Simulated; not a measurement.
# La2Sb4, PBE: a self-consistent calculation at fixed positions

Program: an electronic-structure code (development build), plane waves with its own PAW datasets. The cell is a known structure type with other elements put in, at an estimated volume. It was generated, and needn't be a real material.

## Input

Lengths are in Å, energies in eV and positions fractional. Keys for the starting density, mixing and convergence are left out.

```yaml
crystal:
  lattice:
    - [6.39039, 0.0, 0.0]
    - [-3.195195, 5.534244, 0.0]
    - [0.0, 0.0, 8.3479]
  atoms:
    - { symbol: La, position: [0.3333, 0.6667, 0.25] }
    - { symbol: La, position: [0.6666, 0.3333, 0.75] }
    - { symbol: Sb, position: [0.0, 0.0, 0.0] }
    - { symbol: Sb, position: [0.0, 0.0, 0.5] }
    - { symbol: Sb, position: [0.6667, 0.3333, 0.25] }
    - { symbol: Sb, position: [0.3334, 0.6667, 0.75] }
kpoints:
  mp_grid: { grid: [3, 3, 2], shift: [0.0, 0.0, 0.0] }
magnetization:
  spin_polarized: false
scf:
  occupations: { method: gaussian, width: 0.1256 }
  lower_state_search: "off"
hamiltonian:
  pseudopotentials: { kind: paw }
  xc: pbe
basis:
  ecutwfc: 420
```

## Result

- Free energy: -38436.8719 eV per cell, -6406.1453 eV per atom (its zero depends on the PAW datasets)
- Energy extrapolated to zero smearing: -38436.8272 eV per cell
- Valence electrons: 82
- k-points at the start of the run: 8
- Spin: not polarised

Electrons near each atom are the smooth valence density's integral over a sphere (radii in Å: La 1.40, Sb 1.40). The spheres may overlap, only waves up to 11 Å⁻¹ are summed, and the values aren't ionic charges.

| Atom | Electrons |
|---|---|
| La 1 | 8.00 |
| La 2 | 8.00 |
| Sb 3 | 12.80 |
| Sb 4 | 12.80 |
| Sb 5 | 12.90 |
| Sb 6 | 12.90 |

Long-wave Fourier components of the smooth valence density, as its integral over the cell times exp(-iG·r), in electrons:

| h k l | d, Å | Re | Im |
|---|---|---|---|
| 0 1 0 | 5.534 | 4.93 | 0.00 |
| 1 0 0 | 5.534 | 4.92 | 0.00 |
| 1 -1 0 | 5.534 | 4.92 | 0.00 |
| 0 1 1 | 4.613 | -8.86 | 0.00 |
| 0 1 -1 | 4.613 | 8.86 | 0.00 |
| 1 0 1 | 4.613 | 8.86 | -0.01 |
| 1 0 -1 | 4.613 | -8.86 | 0.01 |
| 1 -1 1 | 4.613 | -8.86 | 0.01 |
| 1 -1 -1 | 4.613 | 8.86 | -0.01 |
| 0 0 2 | 4.174 | -12.2 | 0.00 |
| 0 1 2 | 3.332 | 33.3 | 0.00 |
| 0 1 -2 | 3.332 | 33.3 | 0.00 |
| 1 0 2 | 3.332 | 33.3 | 0.00 |
| 1 0 -2 | 3.332 | 33.3 | 0.00 |

This state isn't known to be the ground state.
